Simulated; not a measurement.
# Cu2Au2Fe2O2, r2SCAN: a self-consistent calculation at fixed positions

Program: an electronic-structure code (development build), plane waves with its own PAW datasets. The cell is a known structure type with other elements put in, then strained and with its atoms displaced. It was generated, and needn't be a real material.

## Input

Lengths are in Å, energies in eV and positions fractional. Keys for the starting density, mixing and convergence are left out.

```yaml
crystal:
  lattice:
    - [3.787937, 0.011593, 0.033263]
    - [0.011593, 3.831999, -0.0196]
    - [0.075239, -0.044334, 8.517882]
  atoms:
    - { symbol: Cu, position: [0.730527, 0.255759, 0.49396] }
    - { symbol: Cu, position: [0.288011, 0.772459, 0.493538] }
    - { symbol: Au, position: [0.28248, 0.299316, 0.348119] }
    - { symbol: Au, position: [0.726221, 0.796454, 0.636989] }
    - { symbol: Fe, position: [0.216853, 0.700322, 0.971132] }
    - { symbol: Fe, position: [0.779358, 0.332235, 0.984574] }
    - { symbol: O, position: [0.306562, 0.302167, 0.917893] }
    - { symbol: O, position: [0.750947, 0.748006, 0.051676] }
kpoints:
  mp_grid: { grid: [5, 5, 2], shift: [0.5, 0.0, 0.0] }
magnetization:
  spin_polarized: false
scf:
  occupations: { method: gaussian, width: 0.0177 }
  lower_state_search: "off"
hamiltonian:
  pseudopotentials: { kind: paw }
  xc: r2scan
basis:
  ecutwfc: 500
```

## Result

- Free energy: -49687.0285 eV per cell, -6210.8786 eV per atom (its zero depends on the PAW datasets)
- Energy extrapolated to zero smearing: -49687.0278 eV per cell
- Valence electrons: 120
- k-points at the start of the run: 26
- Spin: not polarised

Electrons near each atom are the smooth valence density's integral over a sphere (radii in Å: Cu 1.40, Au 1.40, Fe 1.40, O 0.95). The spheres may overlap, only waves up to 11 Å⁻¹ are summed, and the values aren't ionic charges.

| Atom | Electrons |
|---|---|
| Cu 1 | 19.71 |
| Cu 2 | 19.76 |
| Au 3 | 18.29 |
| Au 4 | 18.38 |
| Fe 5 | 16.86 |
| Fe 6 | 16.66 |
| O 7 | 5.82 |
| O 8 | 5.73 |

Long-wave Fourier components of the smooth valence density, as its integral over the cell times exp(-iG·r), in electrons:

| h k l | d, Å | Re | Im |
|---|---|---|---|
| 0 0 1 | 8.517 | -17.9 | 2.75 |
| 0 0 2 | 4.258 | 57.8 | 10.5 |
| 0 1 0 | 3.832 | -10.6 | 1.28 |
| 1 0 0 | 3.787 | -7.30 | 0.85 |
| 0 1 -1 | 3.508 | 4.00 | -3.41 |
| 1 0 1 | 3.484 | -3.82 | 0.27 |
| 0 1 1 | 3.481 | -30.0 | 4.73 |
| 1 0 -1 | 3.438 | 27.1 | -1.27 |
| 0 1 -2 | 2.863 | -32.2 | 13.3 |
| 1 0 2 | 2.855 | 28.5 | 3.24 |
| 0 0 3 | 2.839 | 14.2 | 9.03 |
| 0 1 2 | 2.834 | 17.4 | -6.21 |
| 1 0 -2 | 2.805 | -29.5 | 5.08 |
| 1 1 0 | 2.702 | 17.0 | 3.84 |

This state isn't known to be the ground state.
